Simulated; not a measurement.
# Cs2Os2Te2, a composed functional: a self-consistent calculation at fixed positions

Program: an electronic-structure code (development build), plane waves with its own PAW datasets. The cell is a known structure type with other elements put in, then strained and with its atoms displaced. It was generated, and needn't be a real material.

## Input

Lengths are in Å, energies in eV and positions fractional. Keys for the starting density, mixing and convergence are left out.

```yaml
crystal:
  lattice:
    - [6.132615, 0.022838, -0.003507]
    - [0.019588, 5.21159, -0.032347]
    - [-0.00405, -0.043551, 7.079841]
  atoms:
    - { symbol: Cs, position: [0.253978, 0.525826, 0.720756] }
    - { symbol: Cs, position: [0.777444, 0.510123, 0.267762] }
    - { symbol: Os, position: [0.014123, 0.997236, 0.002281] }
    - { symbol: Os, position: [0.505516, 0.997614, 0.990024] }
    - { symbol: Te, position: [0.245035, 0.024822, 0.302342] }
    - { symbol: Te, position: [0.751143, 0.009768, 0.702806] }
kpoints:
  mp_grid: { grid: [3, 4, 3], shift: [0.0, 0.5, 0.5] }
magnetization:
  spin_polarized: false
scf:
  occupations: { method: fermi_dirac }
  lower_state_search: "off"
hamiltonian:
  pseudopotentials: { kind: paw }
  xc: { exchange: { slater: 0.89, b88: 0.11 }, correlation: pbe }
basis:
  ecutwfc: 420
```

## Result

- Free energy: -46666.2701 eV per cell, -7777.7117 eV per atom (its zero depends on the PAW datasets)
- Energy extrapolated to zero smearing: -46666.1105 eV per cell
- Valence electrons: 82
- k-points at the start of the run: 18
- Spin: not polarised

Electrons near each atom are the smooth valence density's integral over a sphere (radii in Å: Cs 1.40, Os 1.40, Te 1.40). The spheres may overlap, only waves up to 11 Å⁻¹ are summed, and the values aren't ionic charges.

| Atom | Electrons |
|---|---|
| Cs 1 | 6.67 |
| Cs 2 | 6.67 |
| Os 3 | 14.51 |
| Os 4 | 14.49 |
| Te 5 | 14.14 |
| Te 6 | 14.17 |

Long-wave Fourier components of the smooth valence density, as its integral over the cell times exp(-iG·r), in electrons:

| h k l | d, Å | Re | Im |
|---|---|---|---|
| 0 0 1 | 7.079 | 17.9 | 0.75 |
| 1 0 0 | 6.133 | 1.46 | -0.86 |
| 0 1 0 | 5.211 | 40.2 | -1.07 |
| 1 0 -1 | 4.638 | 12.7 | 2.43 |
| 1 0 1 | 4.633 | -13.2 | -2.20 |
| 0 1 -1 | 4.222 | 19.2 | 0.11 |
| 0 1 1 | 4.172 | 16.0 | 1.91 |
| 1 1 0 | 3.986 | -0.89 | -0.48 |
| 1 -1 0 | 3.957 | 0.34 | -0.46 |
| 0 0 2 | 3.540 | -4.04 | 1.05 |
| 1 1 -1 | 3.488 | 27.5 | -3.22 |
| 1 -1 1 | 3.467 | -27.6 | -3.87 |
| 1 1 1 | 3.458 | -26.9 | 2.18 |
| 1 -1 -1 | 3.441 | 26.7 | 2.69 |

This state isn't known to be the ground state.
